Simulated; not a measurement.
# TmSe2Ce2, r2SCAN: a self-consistent calculation at fixed positions

Program: an electronic-structure code (development build), plane waves with its own PAW datasets. The cell is a known structure type with other elements put in, at an estimated volume. It was generated, and needn't be a real material.

## Input

Lengths are in Å, energies in eV and positions fractional. Keys for the starting density, mixing and convergence are left out.

```yaml
crystal:
  lattice:
    - [0.0, 4.846096, 0.0]
    - [4.846096, 0.0, 0.0]
    - [2.423048, 2.423048, -5.652858]
  atoms:
    - { symbol: Tm, position: [0.0, 0.0, 0.0] }
    - { symbol: Se, position: [0.375, 0.375, 0.25] }
    - { symbol: Se, position: [0.625, 0.625, 0.75] }
    - { symbol: Ce, position: [0.75, 0.25, 0.5] }
    - { symbol: Ce, position: [0.25, 0.75, 0.5] }
kpoints:
  mp_grid: { grid: [4, 4, 3], shift: [0.0, 0.0, 0.5] }
magnetization:
  spin_polarized: false
scf:
  occupations: { method: fermi_dirac }
  lower_state_search: standard
hamiltonian:
  pseudopotentials: { kind: paw }
  xc: r2scan
basis:
  ecutwfc: 500
```

## Result

- Free energy: -37061.8404 eV per cell, -7412.3681 eV per atom (its zero depends on the PAW datasets)
- Energy extrapolated to zero smearing: -37061.5142 eV per cell
- Valence electrons: 79
- k-points at the start of the run: 17
- Spin: not polarised

Electrons near each atom are the smooth valence density's integral over a sphere (radii in Å: Tm 1.40, Se 1.40, Ce 1.40). The spheres may overlap, only waves up to 11 Å⁻¹ are summed, and the values aren't ionic charges.

| Atom | Electrons |
|---|---|
| Tm 1 | 20.82 |
| Se 2 | 15.29 |
| Se 3 | 15.29 |
| Ce 4 | 9.55 |
| Ce 5 | 9.55 |

Long-wave Fourier components of the smooth valence density, as its integral over the cell times exp(-iG·r), in electrons:

| h k l | d, Å | Re | Im |
|---|---|---|---|
| 0 0 1 | 5.653 | 2.15 | 0.00 |
| 0 1 0 | 4.454 | 0.06 | 0.00 |
| 0 1 1 | 4.454 | 0.06 | 0.00 |
| 1 0 0 | 4.454 | 0.06 | 0.00 |
| 1 0 1 | 4.454 | 0.06 | 0.00 |
| 1 1 1 | 3.427 | 29.6 | 0.00 |
| 1 -1 0 | 3.427 | 29.6 | 0.00 |
| 0 1 2 | 2.975 | 31.1 | 0.00 |
| 0 1 -1 | 2.975 | 31.1 | 0.00 |
| 1 0 2 | 2.975 | 31.1 | 0.00 |
| 1 0 -1 | 2.975 | 31.1 | 0.00 |
| 1 1 0 | 2.930 | 24.3 | 0.00 |
| 1 1 2 | 2.930 | 24.3 | 0.00 |
| 1 -1 1 | 2.930 | 24.3 | 0.00 |

This state isn't known to be the ground state.
